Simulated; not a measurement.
# PbCl6C, PBE: a self-consistent calculation at fixed positions

Program: an electronic-structure code (development build), plane waves with its own PAW datasets. The cell is a known structure type with other elements put in, at an estimated volume. It was generated, and needn't be a real material.

## Input

Lengths are in Å, energies in eV and positions fractional. Keys for the starting density, mixing and convergence are left out.

```yaml
crystal:
  lattice:
    - [3.128896, 5.419403, 0.0]
    - [-3.128896, 5.419403, 0.0]
    - [0.0, -3.612932, 5.665247]
  atoms:
    - { symbol: Pb, position: [0.5, 0.5, 0.5] }
    - { symbol: Cl, position: [0.239, 0.619, 0.76] }
    - { symbol: Cl, position: [0.902, 0.239, 0.76] }
    - { symbol: Cl, position: [0.619, 0.902, 0.76] }
    - { symbol: Cl, position: [0.761, 0.381, 0.24] }
    - { symbol: Cl, position: [0.098, 0.761, 0.24] }
    - { symbol: Cl, position: [0.381, 0.098, 0.24] }
    - { symbol: C, position: [0.0, 0.0, 0.0] }
kpoints:
  mp_grid: { grid: [4, 4, 3], shift: [0.5, 0.5, 0.0] }
magnetization:
  spin_polarized: false
scf:
  occupations: { method: fermi_dirac }
  lower_state_search: "off"
hamiltonian:
  pseudopotentials: { kind: paw }
  xc: pbe
basis:
  ecutwfc: 420
```

## Result

- Free energy: -18632.4147 eV per cell, -2329.0518 eV per atom (its zero depends on the PAW datasets)
- Energy extrapolated to zero smearing: -18632.4084 eV per cell
- Valence electrons: 60
- k-points at the start of the run: 24
- Spin: not polarised

Electrons near each atom are the smooth valence density's integral over a sphere (radii in Å: Pb 1.40, Cl 1.28, C 1.06). The spheres may overlap, only waves up to 11 Å⁻¹ are summed, and the values aren't ionic charges.

| Atom | Electrons |
|---|---|
| Pb 1 | 11.95 |
| Cl 2 | 6.13 |
| Cl 3 | 6.13 |
| Cl 4 | 6.13 |
| Cl 5 | 6.13 |
| Cl 6 | 6.13 |
| Cl 7 | 6.13 |
| C 8 | 2.94 |

Long-wave Fourier components of the smooth valence density, as its integral over the cell times exp(-iG·r), in electrons:

| h k l | d, Å | Re | Im |
|---|---|---|---|
| 0 0 1 | 5.665 | -5.82 | 0.00 |
| 1 1 -1 | 5.163 | -5.99 | 0.00 |
| 0 1 0 | 5.163 | -5.99 | 0.00 |
| 1 0 0 | 5.163 | -5.99 | 0.00 |
| 0 1 -1 | 4.569 | 15.6 | 0.00 |
| 1 0 -1 | 4.569 | 15.6 | 0.00 |
| 1 1 0 | 4.569 | 15.6 | 0.00 |
| 1 1 -2 | 3.344 | 8.26 | 0.00 |
| 0 1 1 | 3.344 | 8.26 | 0.00 |
| 1 0 1 | 3.344 | 8.26 | 0.00 |
| 1 2 -1 | 3.129 | -0.81 | 0.00 |
| 2 1 -1 | 3.129 | -0.81 | 0.00 |
| 1 -1 0 | 3.129 | -0.81 | 0.00 |
| 0 1 -2 | 2.880 | -5.93 | 0.00 |

This state isn't known to be the ground state.
